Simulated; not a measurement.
# HoClO4Bi2, r2SCAN: a self-consistent calculation at fixed positions

Program: an electronic-structure code (development build), plane waves with its own PAW datasets. The cell is strained, with displaced atoms. It was generated, and needn't be a real material.

## Input

Lengths are in Å, energies in eV and positions fractional. Keys for the starting density, mixing and convergence are left out.

```yaml
crystal:
  lattice:
    - [3.749626, -0.020534, -0.029499]
    - [-0.020534, 3.760928, -0.010224]
    - [-0.068089, -0.023599, 8.953625]
  atoms:
    - { symbol: Ho, position: [0.012704, 0.017238, 0.989526] }
    - { symbol: Cl, position: [0.991075, 0.001415, 0.502229] }
    - { symbol: O, position: [0.519286, 0.965801, 0.845826] }
    - { symbol: O, position: [0.981299, 0.513749, 0.841736] }
    - { symbol: O, position: [0.47982, 0.965543, 0.159575] }
    - { symbol: O, position: [0.990703, 0.517472, 0.141375] }
    - { symbol: Bi, position: [0.515133, 0.517984, 0.724923] }
    - { symbol: Bi, position: [0.48182, 0.517603, 0.281242] }
kpoints:
  mp_grid: { grid: [5, 5, 2], shift: [0.5, 0.0, 0.0] }
magnetization:
  spin_polarized: false
scf:
  occupations: { method: fermi_dirac, width: 0.0913 }
  lower_state_search: standard
hamiltonian:
  pseudopotentials: { kind: paw }
  xc: r2scan
basis:
  ecutwfc: 500
```

## Result

- Free energy: -39513.4116 eV per cell, -4939.1765 eV per atom (its zero depends on the PAW datasets)
- Energy extrapolated to zero smearing: -39513.2560 eV per cell
- Valence electrons: 82
- k-points at the start of the run: 26
- Spin: not polarised

Electrons near each atom are the smooth valence density's integral over a sphere (radii in Å: Ho 1.40, Cl 1.28, O 0.95, Bi 1.40). The spheres may overlap, only waves up to 11 Å⁻¹ are summed, and the values aren't ionic charges.

| Atom | Electrons |
|---|---|
| Ho 1 | 19.03 |
| Cl 2 | 6.22 |
| O 3 | 5.84 |
| O 4 | 5.83 |
| O 5 | 5.79 |
| O 6 | 5.74 |
| Bi 7 | 13.00 |
| Bi 8 | 12.83 |

Long-wave Fourier components of the smooth valence density, as the integral over the cell of the density times exp(-iG·r), in electrons:

| h k l | d, Å | Re | Im |
|---|---|---|---|
| 0 0 1 | 8.953 | 21.6 | 1.70 |
| 0 0 2 | 4.476 | -5.80 | 2.55 |
| 0 1 0 | 3.761 | 0.80 | 3.54 |
| 1 0 0 | 3.749 | 1.03 | -0.30 |
| 1 0 -1 | 3.477 | 17.2 | -2.16 |
| 0 1 -1 | 3.474 | 13.1 | -0.66 |
| 0 1 1 | 3.461 | 13.4 | 0.42 |
| 1 0 1 | 3.439 | 11.1 | 0.50 |
| 0 0 3 | 2.984 | 0.23 | 1.41 |
| 1 0 -2 | 2.896 | 31.8 | -1.61 |
| 0 1 -2 | 2.887 | 29.4 | -5.42 |
| 0 1 2 | 2.872 | 29.7 | -2.43 |
| 1 0 2 | 2.853 | 30.2 | -0.26 |
| 1 -1 0 | 2.670 | 12.5 | 2.38 |

This state isn't known to be the ground state. Spin polarisation was switched off, and a magnetic state may lie much lower.
